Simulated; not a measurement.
# TiS2, r2SCAN with spin-orbit coupling: a self-consistent calculation at fixed positions

Program: an electronic-structure code (development build), plane waves with its own PAW datasets. The cell is a known structure type with other elements put in, then strained and with its atoms displaced. It was generated, and needn't be a real material.

## Input

Lengths are in Å, energies in eV and positions fractional. Keys for the starting density, mixing and convergence are left out.

```yaml
crystal:
  lattice:
    - [3.398486, -0.066706, 0.041022]
    - [-1.757013, 2.980327, 0.025232]
    - [0.069609, 0.089628, 5.701781]
  atoms:
    - { symbol: Ti, position: [0.005404, 0.997292, 0.987624], spin: 1, spin_axis: [0.01221, 0.01572, 0.9998] }
    - { symbol: S, position: [0.307841, 0.632794, 0.249695] }
    - { symbol: S, position: [0.67512, 0.326141, 0.734392] }
kpoints:
  mp_grid: { grid: [6, 6, 3], shift: [0.0, 0.5, 0.5] }
magnetization:
  noncollinear: true
  spin_orbit: true
scf:
  occupations: { method: fermi_dirac }
hamiltonian:
  pseudopotentials: { kind: paw_fr }
  xc: r2scan
basis:
  ecutwfc: 500
```

## Result

- Free energy: -4319.0535 eV per cell, -1439.6845 eV per atom (its zero depends on the PAW datasets)
- Energy extrapolated to zero smearing: -4319.0501 eV per cell
- Valence electrons: 24
- k-points at the start of the run: 108
- Spin: spinor wavefunctions, with every site's spin moment under 0.01 μB

Electrons near each atom are the smooth valence density's integral over a sphere (radii in Å: Ti 1.40, S 1.32). The spheres may overlap, only waves up to 11 Å⁻¹ are summed, and the values aren't ionic charges.

| Atom | Electrons |
|---|---|
| Ti 1 | 10.98 |
| S 2 | 5.35 |
| S 3 | 5.39 |

Long-wave Fourier components of the smooth valence density, as the integral over the cell of the density times exp(-iG·r), in electrons:

| h k l | d, Å | Re | Im |
|---|---|---|---|
| 0 0 1 | 5.698 | 9.58 | 0.75 |
| 1 -1 0 | 2.994 | 4.45 | -0.16 |
| 0 1 0 | 2.944 | 4.21 | -0.27 |
| 1 0 0 | 2.892 | 4.96 | -0.35 |
| 0 0 2 | 2.849 | 2.07 | 0.60 |
| 1 -1 1 | 2.657 | 10.1 | 0.08 |
| 0 1 1 | 2.650 | 9.83 | 1.22 |
| 1 -1 -1 | 2.644 | 2.96 | -0.39 |
| 1 0 1 | 2.619 | 2.79 | -0.11 |
| 0 1 -1 | 2.582 | 3.17 | -0.65 |
| 1 0 -1 | 2.541 | 9.58 | -0.67 |
| 0 1 2 | 2.081 | 6.00 | 1.14 |
| 1 -1 2 | 2.070 | 5.96 | 0.55 |
| 1 0 2 | 2.068 | 5.74 | 0.71 |

This state isn't known to be the ground state.
